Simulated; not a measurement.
# O2GaLiPdMn3N, PBEsol: a self-consistent calculation at fixed positions

Program: an electronic-structure code (development build), plane waves with its own PAW datasets. The cell is a stack of two films. It was generated, and needn't be a real material.

## Input

Lengths are in Å, energies in eV and positions fractional. Keys for the starting density, mixing and convergence are left out.

```yaml
crystal:
  lattice:
    - [3.378643, 0.004095, 0.001063]
    - [-0.719049, -4.311299, -0.103198]
    - [0.002218, 0.166823, 7.02869]
  atoms:
    - { symbol: O, position: [0.173376, 0.114462, 0.072364] }
    - { symbol: O, position: [0.492578, 0.7082, 0.213643] }
    - { symbol: Ga, position: [0.132961, 0.908375, 0.282234] }
    - { symbol: Li, position: [0.883103, 0.390681, 0.126279] }
    - { symbol: Pd, position: [0.961528, 0.272269, 0.541415] }
    - { symbol: Mn, position: [0.952545, 0.770571, 0.811138] }
    - { symbol: Mn, position: [0.407021, 0.777255, 0.546195] }
    - { symbol: Mn, position: [0.37701, 0.205137, 0.813578] }
    - { symbol: "N", position: [0.432976, 0.705931, 0.803804] }
kpoints:
  mp_grid: { grid: [5, 4, 3], shift: [0.5, 0.0, 0.5] }
magnetization:
  spin_polarized: false
scf:
  occupations: { method: fermi_dirac }
  lower_state_search: "off"
hamiltonian:
  pseudopotentials: { kind: paw }
  xc: pbesol
basis:
  ecutwfc: 420
```

## Result

- Free energy: -23956.0141 eV per cell, -2661.7793 eV per atom (its zero depends on the PAW datasets)
- Energy extrapolated to zero smearing: -23955.8265 eV per cell
- Valence electrons: 96
- k-points at the start of the run: 31
- Spin: not polarised

Electrons near each atom are the smooth valence density's integral over a sphere (radii in Å: O 0.95, Ga 1.40, Li 1.40, Pd 1.40, Mn 1.40, N 1.02). The spheres may overlap, only waves up to 11 Å⁻¹ are summed, and the values aren't ionic charges.

| Atom | Electrons |
|---|---|
| O 1 | 5.74 |
| O 2 | 5.71 |
| Ga 3 | 13.72 |
| Li 4 | 3.74 |
| Pd 5 | 17.42 |
| Mn 6 | 16.09 |
| Mn 7 | 15.13 |
| Mn 8 | 14.89 |
| N 9 | 5.28 |

Long-wave Fourier components of the smooth valence density, as its integral over the cell times exp(-iG·r), in electrons:

| h k l | d, Å | Re | Im |
|---|---|---|---|
| 0 0 1 | 7.023 | -11.3 | 16.6 |
| 0 1 0 | 4.307 | 13.8 | 8.16 |
| 0 1 -1 | 3.752 | -2.27 | 3.11 |
| 0 1 1 | 3.596 | 5.28 | -4.76 |
| 0 0 2 | 3.511 | -8.58 | 1.34 |
| 1 0 0 | 3.332 | 7.71 | -19.2 |
| 1 0 -1 | 3.019 | -0.74 | 2.85 |
| 1 0 1 | 3.002 | -3.86 | -4.10 |
| 1 -1 0 | 2.876 | 1.96 | -3.21 |
| 0 1 -2 | 2.787 | -0.43 | -18.1 |
| 1 -1 1 | 2.686 | 19.0 | -18.5 |
| 0 1 2 | 2.660 | -10.7 | -8.90 |
| 1 -1 -1 | 2.638 | 11.5 | -21.9 |
| 1 1 0 | 2.446 | 4.85 | -17.7 |

This state isn't known to be the ground state.
